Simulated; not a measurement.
# Sn2O2, PBE: a self-consistent calculation at fixed positions

Program: an electronic-structure code (development build), plane waves with its own PAW datasets. The cell is a known structure type with other elements put in, at an estimated volume. It was generated, and needn't be a real material.

## Input

Lengths are in Å, energies in eV and positions fractional. Keys for the starting density, mixing and convergence are left out.

```yaml
crystal:
  lattice:
    - [1.742526, 3.018139, 0.0]
    - [-1.742526, 3.018139, 0.0]
    - [0.0, 0.0, 5.65635]
  atoms:
    - { symbol: Sn, position: [0.33333, 0.33334, 0.0] }
    - { symbol: Sn, position: [0.66666, 0.66667, 0.5] }
    - { symbol: O, position: [0.33333, 0.33334, 0.3779] }
    - { symbol: O, position: [0.66666, 0.66667, 0.8779] }
kpoints:
  mp_grid: { grid: [6, 6, 3], shift: [0.0, 0.0, 0.0] }
magnetization:
  spin_polarized: false
scf:
  occupations: { method: fermi_dirac }
  lower_state_search: "off"
hamiltonian:
  pseudopotentials: { kind: paw }
  xc: pbe
basis:
  ecutwfc: 420
```

## Result

- Free energy: -13179.4384 eV per cell, -3294.8596 eV per atom (its zero depends on the PAW datasets)
- Energy extrapolated to zero smearing: -13179.4276 eV per cell
- Valence electrons: 40
- k-points at the start of the run: 14
- Spin: not polarised

Electrons near each atom are the smooth valence density's integral over a sphere (radii in Å: Sn 1.40, O 0.95). The spheres may overlap, only waves up to 11 Å⁻¹ are summed, and the values aren't ionic charges.

| Atom | Electrons |
|---|---|
| Sn 1 | 12.51 |
| Sn 2 | 12.51 |
| O 3 | 5.75 |
| O 4 | 5.75 |

Long-wave Fourier components of the smooth valence density, as its integral over the cell times exp(-iG·r), in electrons:

| h k l | d, Å | Re | Im |
|---|---|---|---|
| 0 1 0 | 3.018 | -12.6 | 0.00 |
| 1 0 0 | 3.018 | -12.6 | 0.00 |
| 1 1 0 | 3.018 | -12.6 | 0.00 |
| 0 0 2 | 2.828 | 15.8 | 8.54 |
| 0 1 1 | 2.663 | -4.95 | -7.54 |
| 0 1 -1 | 2.663 | 4.95 | -7.54 |
| 1 0 1 | 2.663 | -4.95 | -7.54 |
| 1 0 -1 | 2.663 | 4.95 | -7.54 |
| 1 1 1 | 2.663 | 4.95 | 7.54 |
| 1 1 -1 | 2.663 | -4.95 | 7.54 |
| 0 1 2 | 2.064 | -5.61 | -3.16 |
| 0 1 -2 | 2.064 | -5.61 | 3.16 |
| 1 0 2 | 2.064 | -5.61 | -3.16 |
| 1 0 -2 | 2.064 | -5.61 | 3.16 |

This state isn't known to be the ground state.
